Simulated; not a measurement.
# KF6RhRb2, r2SCAN: a self-consistent calculation at fixed positions

Program: an electronic-structure code (development build), plane waves with its own PAW datasets. The cell matches entry 1539954 of the Crystallography Open Database, at 1.041 times its volume per atom.

## Input

Lengths are in Å, energies in eV and positions fractional. Keys for the starting density, mixing and convergence are left out.

```yaml
crystal:
  lattice:
    - [0.0, 4.497292, 4.497292]
    - [4.497292, 0.0, 4.497292]
    - [4.497292, 4.497292, 0.0]
  atoms:
    - { symbol: K, position: [0.5, 0.5, 0.5] }
    - { symbol: F, position: [0.776, 0.224, 0.224] }
    - { symbol: F, position: [0.224, 0.776, 0.224] }
    - { symbol: F, position: [0.224, 0.776, 0.776] }
    - { symbol: F, position: [0.776, 0.224, 0.776] }
    - { symbol: F, position: [0.224, 0.224, 0.776] }
    - { symbol: F, position: [0.776, 0.776, 0.224] }
    - { symbol: Rh, position: [0.0, 0.0, 0.0] }
    - { symbol: Rb, position: [0.25, 0.25, 0.25] }
    - { symbol: Rb, position: [0.75, 0.75, 0.75] }
kpoints:
  mp_grid: { grid: [4, 4, 4], shift: [0.0, 0.0, 0.0] }
magnetization:
  spin_polarized: false
scf:
  occupations: { method: fermi_dirac }
  lower_state_search: "off"
hamiltonian:
  pseudopotentials: { kind: paw }
  xc: r2scan
basis:
  ecutwfc: 500
```

## Result

- Free energy: -19381.1047 eV per cell, -1938.1105 eV per atom (its zero depends on the PAW datasets)
- Energy extrapolated to zero smearing: -19381.1047 eV per cell
- Valence electrons: 86
- k-points at the start of the run: 8
- Spin: not polarised

Electrons near each atom are the smooth valence density's integral over a sphere (radii in Å: K 1.40, F 0.96, Rh 1.40, Rb 1.40). The spheres may overlap, only waves up to 11 Å⁻¹ are summed, and the values aren't ionic charges.

| Atom | Electrons |
|---|---|
| K 1 | 7.94 |
| F 2 | 6.72 |
| F 3 | 6.72 |
| F 4 | 6.72 |
| F 5 | 6.72 |
| F 6 | 6.72 |
| F 7 | 6.72 |
| Rh 8 | 16.40 |
| Rb 9 | 7.43 |
| Rb 10 | 7.43 |

Long-wave Fourier components of the smooth valence density, as its integral over the cell times exp(-iG·r), in electrons:

| h k l | d, Å | Re | Im |
|---|---|---|---|
| 0 0 1 | 5.193 | 13.4 | 0.00 |
| 0 1 0 | 5.193 | 13.4 | 0.00 |
| 1 0 0 | 5.193 | 13.4 | 0.00 |
| 1 1 1 | 5.193 | 13.4 | 0.00 |
| 0 1 1 | 4.497 | 21.3 | 0.00 |
| 1 0 1 | 4.497 | 21.3 | 0.00 |
| 1 1 0 | 4.497 | 21.3 | 0.00 |
| 0 1 -1 | 3.180 | 15.1 | 0.00 |
| 1 0 -1 | 3.180 | 15.1 | 0.00 |
| 1 1 2 | 3.180 | 15.1 | 0.00 |
| 1 2 1 | 3.180 | 15.1 | 0.00 |
| 1 -1 0 | 3.180 | 15.1 | 0.00 |
| 2 1 1 | 3.180 | 15.1 | 0.00 |
| 0 1 2 | 2.712 | 3.51 | 0.00 |

This state isn't known to be the ground state.
